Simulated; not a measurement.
# Ta2Zn4F2, PBE: a self-consistent calculation at fixed positions

Program: an electronic-structure code (development build), plane waves with its own PAW datasets. The cell is disordered. It was generated, and needn't be a real material.

## Input

Lengths are in Å, energies in eV and positions fractional. Keys for the starting density, mixing and convergence are left out.

```yaml
crystal:
  lattice:
    - [5.139646, 0.576177, -0.677489]
    - [0.44468, 4.439369, 0.488451]
    - [-0.101474, -0.154222, 5.012532]
  atoms:
    - { symbol: Ta, position: [0.847759, 0.506391, 0.066182] }
    - { symbol: Ta, position: [0.925811, 0.954911, 0.633183] }
    - { symbol: Zn, position: [0.416682, 0.020077, 0.636426] }
    - { symbol: Zn, position: [0.172377, 0.967613, 0.204879] }
    - { symbol: Zn, position: [0.345199, 0.386293, 0.954713] }
    - { symbol: Zn, position: [0.63111, 0.530166, 0.522304] }
    - { symbol: F, position: [0.436146, 0.794211, 0.996327] }
    - { symbol: F, position: [0.251998, 0.534991, 0.370095] }
kpoints:
  mp_grid: { grid: [4, 4, 4], shift: [0.0, 0.5, 0.0] }
magnetization:
  spin_polarized: false
scf:
  occupations: { method: fermi_dirac }
  lower_state_search: "off"
hamiltonian:
  pseudopotentials: { kind: paw }
  xc: pbe
basis:
  ecutwfc: 420
```

## Result

- Free energy: -34751.2350 eV per cell, -4343.9044 eV per atom (its zero depends on the PAW datasets)
- Energy extrapolated to zero smearing: -34751.1669 eV per cell
- Valence electrons: 88
- k-points at the start of the run: 32
- Spin: not polarised

Electrons near each atom are the smooth valence density's integral over a sphere (radii in Å: Ta 1.40, Zn 1.40, F 0.96). The spheres may overlap, only waves up to 11 Å⁻¹ are summed, and the values aren't ionic charges.

| Atom | Electrons |
|---|---|
| Ta 1 | 11.04 |
| Ta 2 | 11.08 |
| Zn 3 | 11.79 |
| Zn 4 | 11.90 |
| Zn 5 | 11.55 |
| Zn 6 | 11.69 |
| F 7 | 6.81 |
| F 8 | 6.74 |

Long-wave Fourier components of the smooth valence density, as its integral over the cell times exp(-iG·r), in electrons:

| h k l | d, Å | Re | Im |
|---|---|---|---|
| 1 0 0 | 5.042 | -8.23 | -11.4 |
| 0 0 1 | 4.927 | 0.13 | 1.17 |
| 0 1 0 | 4.378 | -2.25 | 6.13 |
| 1 0 -1 | 3.872 | 9.56 | 1.12 |
| 1 1 0 | 3.708 | 4.13 | -10.5 |
| 0 1 1 | 3.466 | -4.30 | 4.91 |
| 1 0 1 | 3.256 | -5.16 | -16.7 |
| 0 1 -1 | 3.108 | -9.71 | -9.13 |
| 1 1 -1 | 3.012 | 0.89 | 5.58 |
| 1 -1 0 | 3.011 | 9.02 | -10.9 |
| 1 1 1 | 2.916 | -11.9 | -7.37 |
| 1 -1 -1 | 2.800 | -0.66 | 0.60 |
| 2 0 0 | 2.521 | -4.14 | 12.3 |
| 0 0 2 | 2.464 | 13.4 | -12.9 |

This state isn't known to be the ground state.
